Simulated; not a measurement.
# LaRh3B, PBE: a self-consistent calculation at fixed positions

Program: an electronic-structure code (development build), plane waves with its own PAW datasets. The cell is disordered. It was generated, and needn't be a real material.

## Input

Lengths are in Å, energies in eV and positions fractional. Keys for the starting density, mixing and convergence are left out.

```yaml
crystal:
  lattice:
    - [4.429937, 0.258483, -0.312554]
    - [-0.057515, 4.529335, -0.731954]
    - [0.010399, 0.397572, 4.242952]
  atoms:
    - { symbol: La, position: [0.549741, 0.698076, 0.283611] }
    - { symbol: Rh, position: [0.021452, 0.095303, 0.195102] }
    - { symbol: Rh, position: [0.078677, 0.645851, 0.718815] }
    - { symbol: Rh, position: [0.363039, 0.153821, 0.751969] }
    - { symbol: B, position: [0.848744, 0.178883, 0.702307] }
kpoints:
  mp_grid: { grid: [4, 4, 4], shift: [0.0, 0.5, 0.0] }
magnetization:
  spin_polarized: false
scf:
  occupations: { method: fermi_dirac }
  lower_state_search: "off"
hamiltonian:
  pseudopotentials: { kind: paw }
  xc: pbe
basis:
  ecutwfc: 420
```

## Result

- Free energy: -25616.2825 eV per cell, -5123.2565 eV per atom (its zero depends on the PAW datasets)
- Energy extrapolated to zero smearing: -25616.2137 eV per cell
- Valence electrons: 65
- k-points at the start of the run: 32
- Spin: not polarised

Electrons near each atom are the smooth valence density's integral over a sphere (radii in Å: La 1.40, Rh 1.40, B 1.15). The spheres may overlap, only waves up to 11 Å⁻¹ are summed, and the values aren't ionic charges.

| Atom | Electrons |
|---|---|
| La 1 | 8.32 |
| Rh 2 | 16.32 |
| Rh 3 | 16.27 |
| Rh 4 | 16.45 |
| B 5 | 2.70 |

Long-wave Fourier components of the smooth valence density, as its integral over the cell times exp(-iG·r), in electrons:

| h k l | d, Å | Re | Im |
|---|---|---|---|
| 0 1 0 | 4.572 | 9.56 | -3.56 |
| 1 0 0 | 4.434 | 11.5 | -14.9 |
| 0 0 1 | 4.245 | 0.12 | 9.52 |
| 1 1 0 | 3.269 | -3.15 | 0.07 |
| 0 1 -1 | 3.214 | 4.76 | 2.61 |
| 1 0 -1 | 3.160 | -10.0 | 3.04 |
| 1 -1 0 | 3.103 | 4.34 | -5.61 |
| 0 1 1 | 3.017 | 4.12 | -11.2 |
| 1 0 1 | 2.980 | 14.1 | -3.48 |
| 1 1 -1 | 2.709 | 22.0 | 13.7 |
| 1 -1 1 | 2.508 | 21.6 | -14.1 |
| 1 -1 -1 | 2.503 | -13.3 | 16.6 |
| 1 1 1 | 2.486 | -15.5 | -18.7 |
| 0 2 0 | 2.286 | -4.20 | -24.7 |

This state isn't known to be the ground state.
